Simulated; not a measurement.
# TlHg3, a composed functional: a self-consistent calculation at fixed positions

Program: an electronic-structure code (development build), plane waves with its own PAW datasets. The cell is a crystal's, with a point defect. It was generated, and needn't be a real material.

## Input

Lengths are in Å, energies in eV and positions fractional. Keys for the starting density, mixing and convergence are left out.

```yaml
crystal:
  lattice:
    - [4.714141, -0.002569, -0.012792]
    - [-0.002569, 4.694775, 0.016794]
    - [-0.012792, 0.016794, 4.628915]
  atoms:
    - { symbol: Tl, position: [0.990608, 0.480363, 0.493173] }
    - { symbol: Hg, position: [0.501776, 0.009631, 0.498023] }
    - { symbol: Hg, position: [0.488845, 0.495932, 0.996967] }
    - { symbol: Hg, position: [0.001558, 0.99548, 0.989262] }
kpoints:
  mp_grid: { grid: [2, 2, 2], shift: [0, 0, 0] }
magnetization:
  spin_polarized: false
scf:
  occupations: { method: cold, width: 0.0284 }
hamiltonian:
  pseudopotentials: { kind: paw }
  xc:
    exchange: pbe
    correlation: pbe
    exx: { coeff: 0.333, omega: 0.185 }
basis:
  ecutwfc: 420
```

## Result

The hybrid ran on the mesh above. Its free energy and density were then corrected to a 4×4×4 mesh, by adding the change that a PBE run showed between the two meshes.

- Free energy: -52902.3191 eV per cell, -13225.5798 eV per atom (its zero depends on the PAW datasets)
- Valence electrons: 73
- k-points at the start of the run: 8
- Spin: not polarised

Electrons near each atom are the smooth valence density's integral over a sphere (radii in Å: Tl 1.40, Hg 1.40). The spheres may overlap, only waves up to 11 Å⁻¹ are summed, and the values aren't ionic charges.

| Atom | Electrons |
|---|---|
| Tl 1 | 11.22 |
| Hg 2 | 18.50 |
| Hg 3 | 18.55 |
| Hg 4 | 18.53 |

Long-wave Fourier components of the smooth valence density, as its integral over the cell times exp(-iG·r), in electrons:

| h k l | d, Å | Re | Im |
|---|---|---|---|
| 1 0 0 | 4.714 | -6.51 | -0.54 |
| 0 1 0 | 4.695 | 6.55 | -2.13 |
| 0 0 1 | 4.629 | 6.51 | 0.78 |
| 1 -1 0 | 3.328 | 5.94 | -0.09 |
| 1 1 0 | 3.325 | 6.03 | 1.14 |
| 1 0 -1 | 3.312 | 5.85 | -2.17 |
| 0 1 1 | 3.308 | -6.01 | 2.59 |
| 1 0 1 | 3.294 | 5.92 | -1.17 |
| 0 1 -1 | 3.284 | -5.86 | 0.97 |
| 1 -1 -1 | 2.714 | 40.4 | -1.15 |
| 1 1 1 | 2.702 | 40.0 | 2.97 |
| 1 1 -1 | 2.699 | 40.1 | 0.20 |
| 1 -1 1 | 2.691 | 40.0 | 1.63 |
| 2 0 0 | 2.357 | 34.4 | 1.56 |

This state isn't known to be the ground state.
